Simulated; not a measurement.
# C2W4, PBE: a self-consistent calculation at fixed positions

Program: an electronic-structure code (development build), plane waves with its own PAW datasets. The cell is a known structure type with other elements put in, at an estimated volume. It was generated, and needn't be a real material.

## Input

Lengths are in Å, energies in eV and positions fractional. Keys for the starting density, mixing and convergence are left out.

```yaml
crystal:
  lattice:
    - [-2.77274914, 2.77274914, 2.36241411]
    - [2.77274914, -2.77274914, 2.36241411]
    - [2.77274914, 2.77274914, -2.36241411]
  atoms:
    - { symbol: C, position: [0.25, 0.25, 0.0] }
    - { symbol: C, position: [0.75, 0.75, 0.0] }
    - { symbol: W, position: [0.6692, 0.1692, 0.8384], spin: 1, spin_axis: [0.00687, 0.51976, -0.85429] }
    - { symbol: W, position: [0.1692, 0.3308, 0.5], spin: 1, spin_axis: [0.59617, -0.75943, -0.26048] }
    - { symbol: W, position: [0.3308, 0.8308, 0.1616], spin: 1, spin_axis: [0.84667, -0.22222, -0.48349] }
    - { symbol: W, position: [0.8308, 0.6692, 0.5], spin: 1, spin_axis: [-0.04679, -0.91344, -0.40428] }
kpoints:
  mp_grid: { grid: [5, 5, 5], shift: [0.0, 0.0, 0.0] }
magnetization:
  noncollinear: true
  spin_orbit: false
scf:
  occupations: { method: fermi_dirac }
hamiltonian:
  pseudopotentials: { kind: paw }
  xc: pbe
basis:
  ecutwfc: 420
```

## Result

- Free energy: -42038.0989 eV per cell, -7006.3498 eV per atom (its zero depends on the PAW datasets)
- Energy extrapolated to zero smearing: -42038.0358 eV per cell
- Valence electrons: 64
- k-points at the start of the run: 75
- Spin: spinor wavefunctions, with every site's spin moment under 0.01 μB

Electrons near each atom are the smooth valence density's integral over a sphere (radii in Å: C 1.06, W 1.40). The spheres may overlap, only waves up to 11 Å⁻¹ are summed, and the values aren't ionic charges.

| Atom | Electrons |
|---|---|
| C 1 | 3.77 |
| C 2 | 3.77 |
| W 3 | 12.78 |
| W 4 | 12.78 |
| W 5 | 12.78 |
| W 6 | 12.78 |

Long-wave Fourier components of the smooth valence density, as its integral over the cell times exp(-iG·r), in electrons:

| h k l | d, Å | Re | Im |
|---|---|---|---|
| 0 0 1 | 3.921 | -3.29 | 0.00 |
| 1 -1 0 | 3.921 | -3.29 | 0.00 |
| 1 -1 1 | 2.773 | -9.89 | 0.00 |
| 1 -1 -1 | 2.773 | -9.89 | 0.00 |
| 1 1 -1 | 2.362 | 17.8 | 0.00 |
| 0 1 1 | 2.196 | 13.7 | 0.00 |
| 0 1 -2 | 2.196 | -13.7 | 0.00 |
| 1 0 1 | 2.196 | -13.7 | 0.00 |
| 1 0 -2 | 2.196 | 13.7 | 0.00 |
| 1 -2 0 | 2.196 | -13.7 | 0.00 |
| 2 -1 0 | 2.196 | 13.7 | 0.00 |
| 2 -1 -1 | 2.196 | -13.7 | 0.00 |
| 1 -2 1 | 2.196 | 13.7 | 0.00 |
| 1 1 0 | 2.024 | -6.24 | 0.00 |

This state isn't known to be the ground state.
